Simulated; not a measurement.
# Tl2C2, a composed functional: a self-consistent calculation at fixed positions

Program: an electronic-structure code (development build), plane waves with its own PAW datasets. The cell is strained, with displaced atoms. It was generated, and needn't be a real material.

## Input

Lengths are in Å, energies in eV and positions fractional. Keys for the starting density, mixing and convergence are left out.

```yaml
crystal:
  lattice:
    - [8.137622, 0.046095, 0.030696]
    - [0.023048, 4.010566, -0.006141]
    - [0.015348, -0.006141, 3.9855]
  atoms:
    - { symbol: Tl, position: [0.012596, 0.037954, 0.043706] }
    - { symbol: Tl, position: [0.529269, 0.003999, 0.012471] }
    - { symbol: C, position: [0.260965, 0.529525, 0.455709] }
    - { symbol: C, position: [0.73613, 0.515327, 0.428847] }
kpoints:
  mp_grid: { grid: [2, 3, 3], shift: [0, 0, 0] }
magnetization:
  spin_polarized: false
scf:
  occupations: { method: fermi_dirac }
hamiltonian:
  pseudopotentials: { kind: paw }
  xc: { exchange: pbesol, correlation: pbesol, exx: { coeff: 0.057 } }
basis:
  ecutwfc: 420
```

## Result

The hybrid ran on the mesh above. Its free energy and density were then corrected to a 3×5×5 mesh, by adding the change that a PBEsol run showed between the two meshes.

- Free energy: -23089.9104 eV per cell, -5772.4776 eV per atom (its zero depends on the PAW datasets)
- Valence electrons: 34
- k-points at the start of the run: 10
- Spin: not polarised

Electrons near each atom are the smooth valence density's integral over a sphere (radii in Å: Tl 1.40, C 1.06). The spheres may overlap, only waves up to 11 Å⁻¹ are summed, and the values aren't ionic charges.

| Atom | Electrons |
|---|---|
| Tl 1 | 11.07 |
| Tl 2 | 11.07 |
| C 3 | 2.89 |
| C 4 | 2.91 |

Long-wave Fourier components of the smooth valence density, as its integral over the cell times exp(-iG·r), in electrons:

| h k l | d, Å | Re | Im |
|---|---|---|---|
| 1 0 0 | 8.137 | -0.44 | 1.21 |
| 2 0 0 | 4.069 | 11.4 | -4.69 |
| 0 1 0 | 4.010 | 11.7 | -1.51 |
| 0 0 1 | 3.985 | 11.9 | -5.05 |
| 1 1 0 | 3.614 | 0.40 | -0.96 |
| 1 0 1 | 3.590 | 0.57 | -0.42 |
| 1 -1 0 | 3.581 | 0.17 | 2.57 |
| 1 0 -1 | 3.568 | -0.14 | 2.42 |
| 2 1 0 | 2.873 | 16.0 | -5.52 |
| 2 0 1 | 2.858 | 15.4 | -4.13 |
| 2 -1 0 | 2.840 | 16.4 | -1.04 |
| 2 0 -1 | 2.836 | 16.3 | -2.42 |
| 0 1 -1 | 2.831 | 16.3 | -1.31 |
| 0 1 1 | 2.822 | 15.8 | -2.98 |

This state isn't known to be the ground state.
